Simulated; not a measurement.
# Pd8Lu8Pb4, r2SCAN: a self-consistent calculation at fixed positions

Program: an electronic-structure code (development build), plane waves with its own PAW datasets. The cell is disordered. It was generated, and needn't be a real material.

## Input

Lengths are in Å, energies in eV and positions fractional. Keys for the starting density, mixing and convergence are left out.

```yaml
crystal:
  lattice:
    - [7.837451, 1.361212, -0.851919]
    - [-0.042786, 9.206443, -0.261532]
    - [-0.044022, -0.431715, 6.696751]
  atoms:
    - { symbol: Pd, position: [0.488204, 0.520123, 0.008503] }
    - { symbol: Pd, position: [0.837166, 0.864717, 0.734963] }
    - { symbol: Pd, position: [0.24225, 0.054239, 0.4701] }
    - { symbol: Pd, position: [0.944347, 0.347851, 0.520526] }
    - { symbol: Pd, position: [0.054836, 0.47654, 0.8691] }
    - { symbol: Pd, position: [0.666382, 0.465743, 0.693428] }
    - { symbol: Pd, position: [0.568904, 0.935436, 0.46698] }
    - { symbol: Pd, position: [0.107661, 0.823274, 0.544662] }
    - { symbol: Lu, position: [0.777334, 0.642037, 0.40572] }
    - { symbol: Lu, position: [0.610639, 0.302596, 0.309963] }
    - { symbol: Lu, position: [0.498124, 0.211412, 0.721181] }
    - { symbol: Lu, position: [0.8614, 0.251261, 0.965828] }
    - { symbol: Lu, position: [0.203853, 0.318166, 0.240513] }
    - { symbol: Lu, position: [0.385083, 0.608709, 0.41812] }
    - { symbol: Lu, position: [0.659069, 0.992787, 0.072614] }
    - { symbol: Lu, position: [0.326337, 0.843592, 0.079033] }
    - { symbol: Pb, position: [0.896552, 0.065985, 0.433384] }
    - { symbol: Pb, position: [0.203626, 0.115445, 0.864753] }
    - { symbol: Pb, position: [0.052251, 0.690084, 0.17144] }
    - { symbol: Pb, position: [0.740224, 0.674851, 0.965762] }
kpoints:
  mp_grid: { grid: [3, 2, 3], shift: [0.0, 0.0, 0.5] }
magnetization:
  spin_polarized: false
scf:
  occupations: { method: fermi_dirac }
  lower_state_search: "off"
hamiltonian:
  pseudopotentials: { kind: paw }
  xc: r2scan
basis:
  ecutwfc: 500
```

## Result

- Free energy: -221521.8450 eV per cell, -11076.0922 eV per atom (its zero depends on the PAW datasets)
- Energy extrapolated to zero smearing: -221521.6419 eV per cell
- Valence electrons: 400
- k-points at the start of the run: 10
- Spin: not polarised

Electrons near each atom are the smooth valence density's integral over a sphere (radii in Å: Pd 1.40, Lu 1.40, Pb 1.40). The spheres may overlap, only waves up to 11 Å⁻¹ are summed, and the values aren't ionic charges.

| Atom | Electrons |
|---|---|
| Pd 1 | 17.27 |
| Pd 2 | 17.34 |
| Pd 3 | 17.37 |
| Pd 4 | 17.36 |
| Pd 5 | 17.23 |
| Pd 6 | 17.50 |
| Pd 7 | 17.28 |
| Pd 8 | 17.37 |
| Lu 9 | 22.85 |
| Lu 10 | 22.98 |
| Lu 11 | 22.84 |
| Lu 12 | 22.85 |
| Lu 13 | 22.82 |
| Lu 14 | 22.87 |
| Lu 15 | 22.95 |
| Lu 16 | 22.79 |
| Pb 17 | 12.21 |
| Pb 18 | 12.27 |
| Pb 19 | 12.35 |
| Pb 20 | 12.34 |

Long-wave Fourier components of the smooth valence density, as its integral over the cell times exp(-iG·r), in electrons:

| h k l | d, Å | Re | Im |
|---|---|---|---|
| 0 1 0 | 9.054 | -7.35 | -15.6 |
| 1 0 0 | 7.838 | -17.8 | 28.2 |
| 0 0 1 | 6.641 | -16.6 | -22.2 |
| 1 1 0 | 6.455 | 0.72 | -9.74 |
| 0 1 -1 | 5.553 | -15.9 | -14.1 |
| 1 -1 0 | 5.508 | -8.60 | -12.0 |
| 1 0 -1 | 5.367 | 21.2 | -14.2 |
| 0 1 1 | 5.177 | 12.0 | -1.17 |
| 1 1 -1 | 5.000 | -6.36 | 9.18 |
| 1 0 1 | 4.812 | -25.4 | 18.6 |
| 0 2 0 | 4.527 | -13.9 | 14.7 |
| 1 1 1 | 4.330 | -6.45 | -2.34 |
| 1 -1 -1 | 4.310 | -53.3 | 26.5 |
| 1 2 0 | 4.222 | -25.6 | 19.5 |

This state isn't known to be the ground state.
